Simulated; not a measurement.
# Bi2H4Ca, r2SCAN with spin-orbit coupling: a self-consistent calculation at fixed positions

Program: an electronic-structure code (development build), plane waves with its own PAW datasets. The cell is a known structure type with other elements put in, at an estimated volume. It was generated, and needn't be a real material.

## Input

Lengths are in Å, energies in eV and positions fractional. Keys for the starting density, mixing and convergence are left out.

```yaml
crystal:
  lattice:
    - [0.0, 4.236059, 0.0]
    - [4.236059, 0.0, 0.0]
    - [2.118029, 2.118029, -6.983525]
  atoms:
    - { symbol: Bi, position: [0.3496, 0.3496, 0.3008] }
    - { symbol: Bi, position: [0.6504, 0.6504, 0.6992] }
    - { symbol: H, position: [0.1548, 0.1548, 0.6904] }
    - { symbol: H, position: [0.8452, 0.8452, 0.3096] }
    - { symbol: Ca, position: [0.0, 0.0, 0.0] }
    - { symbol: H, position: [0.5, 0.0, 0.0] }
    - { symbol: H, position: [0.0, 0.5, 0.0] }
kpoints:
  mp_grid: { grid: [5, 5, 3], shift: [0.5, 0.5, 0.0] }
magnetization:
  noncollinear: true
  spin_orbit: true
scf:
  occupations: { method: fermi_dirac, width: 0.0482 }
hamiltonian:
  pseudopotentials: { kind: paw_fr }
  xc: r2scan
basis:
  ecutwfc: 500
```

## Result

- Free energy: -26636.8125 eV per cell, -3805.2589 eV per atom (its zero depends on the PAW datasets)
- Energy extrapolated to zero smearing: -26636.7884 eV per cell
- Valence electrons: 44
- k-points at the start of the run: 24
- Spin: spinor wavefunctions, with every site's spin moment under 0.01 μB

Electrons near each atom are the smooth valence density's integral over a sphere (radii in Å: Bi 1.40, H 0.66, Ca 1.40). The spheres may overlap, only waves up to 11 Å⁻¹ are summed, and the values aren't ionic charges.

| Atom | Electrons |
|---|---|
| Bi 1 | 12.68 |
| Bi 2 | 12.68 |
| H 3 | 0.57 |
| H 4 | 0.57 |
| Ca 5 | 8.58 |
| H 6 | 0.64 |
| H 7 | 0.64 |

Long-wave Fourier components of the smooth valence density, as its integral over the cell times exp(-iG·r), in electrons:

| h k l | d, Å | Re | Im |
|---|---|---|---|
| 0 0 1 | 6.984 | 1.75 | 0.00 |
| 0 1 0 | 4.054 | -4.04 | 0.00 |
| 1 0 0 | 4.054 | -4.04 | 0.00 |
| 0 1 1 | 4.054 | -4.04 | 0.00 |
| 1 0 1 | 4.054 | -4.04 | 0.00 |
| 0 0 2 | 3.492 | -7.90 | 0.00 |
| 0 1 2 | 3.133 | 20.1 | 0.00 |
| 0 1 -1 | 3.133 | 20.1 | 0.00 |
| 1 0 2 | 3.133 | 20.1 | 0.00 |
| 1 0 -1 | 3.133 | 20.1 | 0.00 |
| 1 -1 0 | 2.995 | 21.2 | 0.00 |
| 1 1 1 | 2.995 | 21.2 | 0.00 |
| 1 1 0 | 2.753 | -1.21 | 0.00 |
| 1 1 2 | 2.753 | -1.21 | 0.00 |

This state isn't known to be the ground state.
